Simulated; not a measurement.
# ZrSrSi2O7, PBE: a self-consistent calculation at fixed positions

Program: an electronic-structure code (development build), plane waves with its own PAW datasets. The cell is a known structure type with other elements put in, then strained and with its atoms displaced. It was generated, and needn't be a real material.

## Input

Lengths are in Å, energies in eV and positions fractional. Keys for the starting density, mixing and convergence are left out.

```yaml
crystal:
  lattice:
    - [3.400233, 4.251043, -0.039599]
    - [3.337316, -4.201255, 0.005404]
    - [0.956501, 0.030748, -4.524516]
  atoms:
    - { symbol: Zr, position: [0.310236, 0.684958, 0.505654] }
    - { symbol: Sr, position: [0.701368, 0.292667, 0.501686] }
    - { symbol: Si, position: [0.204399, 0.226803, 0.084927] }
    - { symbol: Si, position: [0.781654, 0.79043, 0.903922] }
    - { symbol: O, position: [0.931104, 0.049964, 0.003955] }
    - { symbol: O, position: [0.371669, 0.368942, 0.786004] }
    - { symbol: O, position: [0.623234, 0.633052, 0.215817] }
    - { symbol: O, position: [0.340783, 0.030743, 0.265316] }
    - { symbol: O, position: [0.968357, 0.654101, 0.743683] }
    - { symbol: O, position: [0.124883, 0.415236, 0.285741] }
    - { symbol: O, position: [0.582428, 0.874801, 0.72388] }
kpoints:
  mp_grid: { grid: [4, 4, 4], shift: [0.0, 0.0, 0.0] }
magnetization:
  spin_polarized: false
scf:
  occupations: { method: tetrahedron }
  lower_state_search: "off"
hamiltonian:
  pseudopotentials: { kind: paw }
  xc: pbe
basis:
  ecutwfc: 420
```

## Result

- Free energy: -12986.2338 eV per cell, -1180.5667 eV per atom (its zero depends on the PAW datasets)
- Valence electrons: 72
- k-points at the start of the run: 36
- Spin: not polarised

Electrons near each atom are the smooth valence density's integral over a sphere (radii in Å: Zr 1.40, Sr 1.40, Si 1.40, O 0.95). The spheres may overlap, only waves up to 11 Å⁻¹ are summed, and the values aren't ionic charges.

| Atom | Electrons |
|---|---|
| Zr 1 | 10.61 |
| Sr 2 | 8.38 |
| Si 3 | 7.78 |
| Si 4 | 8.24 |
| O 5 | 5.97 |
| O 6 | 5.98 |
| O 7 | 5.94 |
| O 8 | 5.89 |
| O 9 | 5.97 |
| O 10 | 5.99 |
| O 11 | 5.97 |

Long-wave Fourier components of the smooth valence density, as its integral over the cell times exp(-iG·r), in electrons:

| h k l | d, Å | Re | Im |
|---|---|---|---|
| 1 0 0 | 5.225 | -5.70 | -3.76 |
| 0 1 0 | 5.163 | -5.36 | 4.02 |
| 0 0 1 | 4.519 | -6.69 | 0.38 |
| 1 -1 0 | 4.226 | 0.46 | 6.77 |
| 1 0 1 | 3.758 | 2.54 | 3.55 |
| 0 1 1 | 3.707 | 2.58 | -2.81 |
| 1 1 0 | 3.292 | -2.38 | 0.78 |
| 0 1 -1 | 3.160 | 12.1 | -2.26 |
| 1 0 -1 | 3.157 | 11.7 | 3.83 |
| 1 -1 1 | 3.103 | 16.5 | 0.21 |
| 1 -1 -1 | 3.071 | 15.8 | 1.02 |
| 1 1 1 | 2.978 | -18.7 | 0.23 |
| 2 0 0 | 2.613 | -1.09 | 1.84 |
| 2 -1 0 | 2.602 | 1.20 | 1.84 |

This state isn't known to be the ground state.
